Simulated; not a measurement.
# AuAgRb2Cl6H, a composed functional: a self-consistent calculation at fixed positions

Program: an electronic-structure code (development build), plane waves with its own PAW datasets. The cell is a crystal's, with a point defect. It was generated, and needn't be a real material.

## Input

Lengths are in Å, energies in eV and positions fractional. Keys for the starting density, mixing and convergence are left out.

```yaml
crystal:
  lattice:
    - [0.060705, 7.127614, 0.082091]
    - [7.118958, 0.060705, -0.100686]
    - [3.664937, 3.532925, -5.297751]
  atoms:
    - { symbol: Au, position: [0.978346, 0.027393, 0.010576] }
    - { symbol: Ag, position: [0.492966, 0.490072, 0.01946] }
    - { symbol: Rb, position: [0.769845, 0.285525, 0.476375] }
    - { symbol: Rb, position: [0.239306, 0.748049, 0.51534] }
    - { symbol: Cl, position: [0.338766, 0.273768, 0.417378] }
    - { symbol: Cl, position: [0.737593, 0.730204, 0.557558] }
    - { symbol: Cl, position: [0.220038, 0.235059, 0.978037] }
    - { symbol: Cl, position: [0.212547, 0.754265, 0.014633] }
    - { symbol: Cl, position: [0.783549, 0.752854, 0.011348] }
    - { symbol: Cl, position: [0.798189, 0.227548, 0.986933] }
    - { symbol: H, position: [0.996675, 0.70732, 0.30685] }
kpoints:
  mp_grid: { grid: [3, 3, 4], shift: [0.5, 0.0, 0.0] }
magnetization:
  spin_polarized: false
scf:
  occupations: { method: gaussian, width: 0.216 }
  lower_state_search: "off"
hamiltonian:
  pseudopotentials: { kind: paw }
  xc:
    exchange: { pbe: { weight: 1.0, kappa: 0.835, mu: 0.2351 } }
    correlation: pbe
basis:
  ecutwfc: 420
```

## Result

- Free energy: -33851.1468 eV per cell, -3077.3770 eV per atom (its zero depends on the PAW datasets)
- Energy extrapolated to zero smearing: -33851.0967 eV per cell
- Valence electrons: 99
- k-points at the start of the run: 19
- Spin: not polarised

Electrons near each atom are the smooth valence density's integral over a sphere (radii in Å: Au 1.40, Ag 1.40, Rb 1.40, Cl 1.28, H 0.66). The spheres may overlap, only waves up to 11 Å⁻¹ are summed, and the values aren't ionic charges.

| Atom | Electrons |
|---|---|
| Au 1 | 18.67 |
| Ag 2 | 18.26 |
| Rb 3 | 7.45 |
| Rb 4 | 7.44 |
| Cl 5 | 6.41 |
| Cl 6 | 6.21 |
| Cl 7 | 6.45 |
| Cl 8 | 6.21 |
| Cl 9 | 6.27 |
| Cl 10 | 6.96 |
| H 11 | 0.50 |

Long-wave Fourier components of the smooth valence density, as its integral over the cell times exp(-iG·r), in electrons:

| h k l | d, Å | Re | Im |
|---|---|---|---|
| 0 1 1 | 5.983 | 0.28 | -2.89 |
| 1 0 0 | 5.974 | 3.52 | 2.25 |
| 1 0 1 | 5.845 | 3.97 | 2.11 |
| 0 1 0 | 5.826 | -2.45 | -2.93 |
| 0 0 1 | 5.286 | 31.0 | -4.68 |
| 1 1 1 | 5.080 | 31.2 | -2.85 |
| 1 -1 0 | 4.992 | 29.3 | 0.62 |
| 1 -1 -1 | 3.697 | 31.6 | 9.27 |
| 1 1 2 | 3.669 | 30.2 | -5.57 |
| 1 1 0 | 3.656 | 29.6 | 2.33 |
| 1 -1 1 | 3.565 | 27.9 | 4.53 |
| 2 0 1 | 3.563 | 29.3 | -1.49 |
| 0 2 1 | 3.558 | 27.7 | -7.83 |
| 0 1 2 | 3.195 | 8.70 | -0.80 |

This state isn't known to be the ground state.
